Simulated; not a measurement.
# OsCaBa2O6, PBE +U with spin-orbit coupling: a self-consistent calculation at fixed positions

Program: an electronic-structure code (development build), plane waves with its own PAW datasets. The cell is a known structure type with other elements put in, at an estimated volume. It was generated, and needn't be a real material.

## Input

Lengths are in Å, energies in eV and positions fractional. Keys for the starting density, mixing and convergence are left out.

```yaml
crystal:
  lattice:
    - [0.0, 4.19308802, 4.19308802]
    - [4.19308802, 0.0, 4.19308802]
    - [4.19308802, 4.19308802, 0.0]
  atoms:
    - { symbol: Os, position: [0.0, 0.0, 0.0] }
    - { symbol: Ca, position: [0.5, 0.5, 0.5] }
    - { symbol: Ba, position: [0.25, 0.25, 0.25] }
    - { symbol: Ba, position: [0.75, 0.75, 0.75] }
    - { symbol: O, position: [0.771876, 0.228124, 0.228124] }
    - { symbol: O, position: [0.228124, 0.771876, 0.771876] }
    - { symbol: O, position: [0.228124, 0.771876, 0.228124] }
    - { symbol: O, position: [0.771876, 0.228124, 0.771876] }
    - { symbol: O, position: [0.228124, 0.228124, 0.771876] }
    - { symbol: O, position: [0.771876, 0.771876, 0.228124] }
kpoints:
  mp_grid: { grid: [4, 4, 4], shift: [0.0, 0.0, 0.0] }
magnetization:
  noncollinear: true
  spin_orbit: true
scf:
  occupations: { method: fermi_dirac }
hamiltonian:
  pseudopotentials: { kind: paw_fr }
  xc: pbe
  hubbard:
    projectors: all-electron-ortho-atomic
    sites: [{ species: Os, l: d, u_eff: 1.2 }]
    double_counting: amf
basis:
  ecutwfc: 420
```

## Result

- Free energy: -28552.2813 eV per cell, -2855.2281 eV per atom (its zero depends on the PAW datasets)
- Energy extrapolated to zero smearing: -28552.1918 eV per cell
- Valence electrons: 82
- k-points at the start of the run: 8
- Spin: spinor wavefunctions, with every site's spin moment under 0.01 μB

Electrons near each atom are the smooth valence density's integral over a sphere (radii in Å: Os 1.40, Ca 1.40, Ba 1.40, O 0.95). The spheres may overlap, only waves up to 11 Å⁻¹ are summed, and the values aren't ionic charges.

| Atom | Electrons |
|---|---|
| Os 1 | 15.91 |
| Ca 2 | 8.80 |
| Ba 3 | 7.36 |
| Ba 4 | 7.36 |
| O 5 | 5.71 |
| O 6 | 5.71 |
| O 7 | 5.71 |
| O 8 | 5.71 |
| O 9 | 5.71 |
| O 10 | 5.71 |

Eigenvalues of the Hubbard occupation matrices (spin and orbital together):

- Os 1 5d: 0.46 0.46 0.46 0.46 0.46 0.46 0.74 0.74 0.74 0.74

Long-wave Fourier components of the smooth valence density, as its integral over the cell times exp(-iG·r), in electrons:

| h k l | d, Å | Re | Im |
|---|---|---|---|
| 0 0 1 | 4.842 | 9.12 | 0.00 |
| 0 1 0 | 4.842 | 9.12 | 0.00 |
| 1 0 0 | 4.842 | 9.12 | 0.00 |
| 1 1 1 | 4.842 | 9.12 | 0.00 |
| 0 1 1 | 4.193 | 18.5 | 0.00 |
| 1 0 1 | 4.193 | 18.5 | 0.00 |
| 1 1 0 | 4.193 | 18.5 | 0.00 |
| 0 1 -1 | 2.965 | 12.7 | 0.00 |
| 1 0 -1 | 2.965 | 12.7 | 0.00 |
| 1 1 2 | 2.965 | 12.7 | 0.00 |
| 1 2 1 | 2.965 | 12.7 | 0.00 |
| 1 -1 0 | 2.965 | 12.7 | 0.00 |
| 2 1 1 | 2.965 | 12.7 | 0.00 |
| 0 1 2 | 2.529 | 1.42 | 0.00 |

A later search on this cell and these settings reached a state 5.5 meV per atom lower, so the state above isn't the ground state.
